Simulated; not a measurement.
# As2Pt2La2, a composed functional: a self-consistent calculation at fixed positions

Program: an electronic-structure code (development build), plane waves with its own PAW datasets. The cell is a known structure type with other elements put in, at an estimated volume, with no exact symmetry. It was generated, and needn't be a real material.

## Input

Lengths are in Å, energies in eV and positions fractional. Keys for the starting density, mixing and convergence are left out.

```yaml
crystal:
  lattice:
    - [0.01175803, 4.28351475, -0.08970904]
    - [4.2871055, 0.01175803, -0.11790821]
    - [2.35993269, 2.30779209, -7.44634973]
  atoms:
    - { symbol: As, position: [0.011969, 0.990736, 0.005098] }
    - { symbol: As, position: [0.793106, 0.248561, 0.504434] }
    - { symbol: Pt, position: [0.150108, 0.183939, 0.674997] }
    - { symbol: Pt, position: [0.94274, 0.43248, 0.153954] }
    - { symbol: La, position: [0.575862, 0.570078, 0.833152] }
    - { symbol: La, position: [0.300603, 0.840088, 0.344843] }
kpoints:
  mp_grid: { grid: [5, 5, 3], shift: [0.0, 0.0, 0.5] }
magnetization:
  spin_polarized: false
scf:
  occupations: { method: fermi_dirac }
  lower_state_search: "off"
hamiltonian:
  pseudopotentials: { kind: paw }
  xc: { exchange: slater, correlation: pbe }
basis:
  ecutwfc: 420
```

## Result

- Free energy: -45811.4313 eV per cell, -7635.2386 eV per atom (its zero depends on the PAW datasets)
- Energy extrapolated to zero smearing: -45811.3817 eV per cell
- Valence electrons: 88
- k-points at the start of the run: 38
- Spin: not polarised

Electrons near each atom are the smooth valence density's integral over a sphere (radii in Å: As 1.40, Pt 1.40, La 1.40). The spheres may overlap, only waves up to 11 Å⁻¹ are summed, and the values aren't ionic charges.

| Atom | Electrons |
|---|---|
| As 1 | 14.51 |
| As 2 | 14.39 |
| Pt 3 | 17.18 |
| Pt 4 | 17.17 |
| La 5 | 8.19 |
| La 6 | 8.18 |

Long-wave Fourier components of the smooth valence density, as the integral over the cell of the density times exp(-iG·r), in electrons:

| h k l | d, Å | Re | Im |
|---|---|---|---|
| 0 0 1 | 7.329 | 1.31 | 1.42 |
| 0 1 1 | 4.173 | 6.48 | 20.7 |
| 1 0 1 | 4.157 | 16.8 | -6.80 |
| 1 0 0 | 4.063 | 28.3 | 1.35 |
| 0 1 0 | 4.050 | 2.80 | -21.4 |
| 0 0 2 | 3.664 | 5.88 | -13.9 |
| 0 1 2 | 3.313 | -6.23 | -0.18 |
| 1 0 2 | 3.290 | 6.93 | -7.43 |
| 1 0 -1 | 3.154 | 3.32 | 4.18 |
| 0 1 -1 | 3.135 | -8.01 | 4.89 |
| 1 1 1 | 3.033 | 0.53 | 3.94 |
| 1 -1 0 | 3.022 | 0.19 | 3.35 |
| 1 1 2 | 2.874 | 13.7 | 21.7 |
| 1 -1 -1 | 2.803 | 14.2 | -26.4 |

This state isn't known to be the ground state.
